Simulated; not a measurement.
# Ce2, r2SCAN: a self-consistent calculation at fixed positions

Program: an electronic-structure code (development build), plane waves with its own PAW datasets. The cell is strained, with displaced atoms. It was generated, and needn't be a real material.

## Input

Lengths are in Å, energies in eV and positions fractional. Keys for the starting density, mixing and convergence are left out.

```yaml
crystal:
  lattice:
    - [1.56961643, 2.88314241, 0.02769145]
    - [1.59267359, -2.89501836, 0.00753929]
    - [-0.05973511, -0.01759917, -5.19059997]
  atoms:
    - { symbol: Ce, position: [0.06703576, 0.88351751, 0.76642665], spin: 1.0 }
    - { symbol: Ce, position: [0.89590317, 0.07474484, 0.23773422], spin: 1.0 }
kpoints:
  mp_grid: { grid: [6, 6, 4], shift: [0.0, 0.0, 0.0] }
magnetization:
  spin_polarized: true
scf:
  occupations: { method: fermi_dirac }
hamiltonian:
  pseudopotentials: { kind: paw }
  xc: r2scan
basis:
  ecutwfc: 500
```

## Result

- Free energy: -13179.3157 eV per cell, -6589.6578 eV per atom (its zero depends on the PAW datasets)
- Energy extrapolated to zero smearing: -13179.2338 eV per cell
- Valence electrons: 24
- k-points at the start of the run: 76
- Spin: collinear, with every site's spin moment under 0.01 μB

Electrons near each atom are the smooth valence density's integral over a sphere (radii in Å: Ce 1.40). The spheres may overlap, only waves up to 11 Å⁻¹ are summed, and the values aren't ionic charges.

| Atom | Electrons |
|---|---|
| Ce 1 | 9.82 |
| Ce 2 | 9.82 |

Long-wave Fourier components of the smooth valence density, as its integral over the cell times exp(-iG·r), in electrons:

| h k l | d, Å | Re | Im |
|---|---|---|---|
| 0 0 1 | 5.189 | 1.59 | -0.02 |
| 1 -1 0 | 2.889 | 3.59 | -0.05 |
| 0 1 0 | 2.783 | 6.49 | 0.85 |
| 1 0 0 | 2.764 | 6.66 | 0.78 |
| 0 0 2 | 2.595 | -6.52 | 0.17 |
| 1 -1 -1 | 2.532 | -5.36 | 0.01 |
| 1 -1 1 | 2.517 | 5.82 | -0.16 |
| 0 1 -1 | 2.470 | 3.77 | 0.55 |
| 1 0 -1 | 2.464 | -2.43 | -0.32 |
| 0 1 1 | 2.436 | -2.68 | -0.32 |
| 1 0 1 | 2.417 | 3.31 | 0.34 |
| 1 -1 -2 | 1.937 | -1.28 | -0.01 |
| 1 -1 2 | 1.924 | -0.54 | 0.02 |
| 1 0 -2 | 1.914 | -2.07 | -0.30 |

This state isn't known to be the ground state. An open f shell has many self-consistent states, and a run often ends in a higher one.
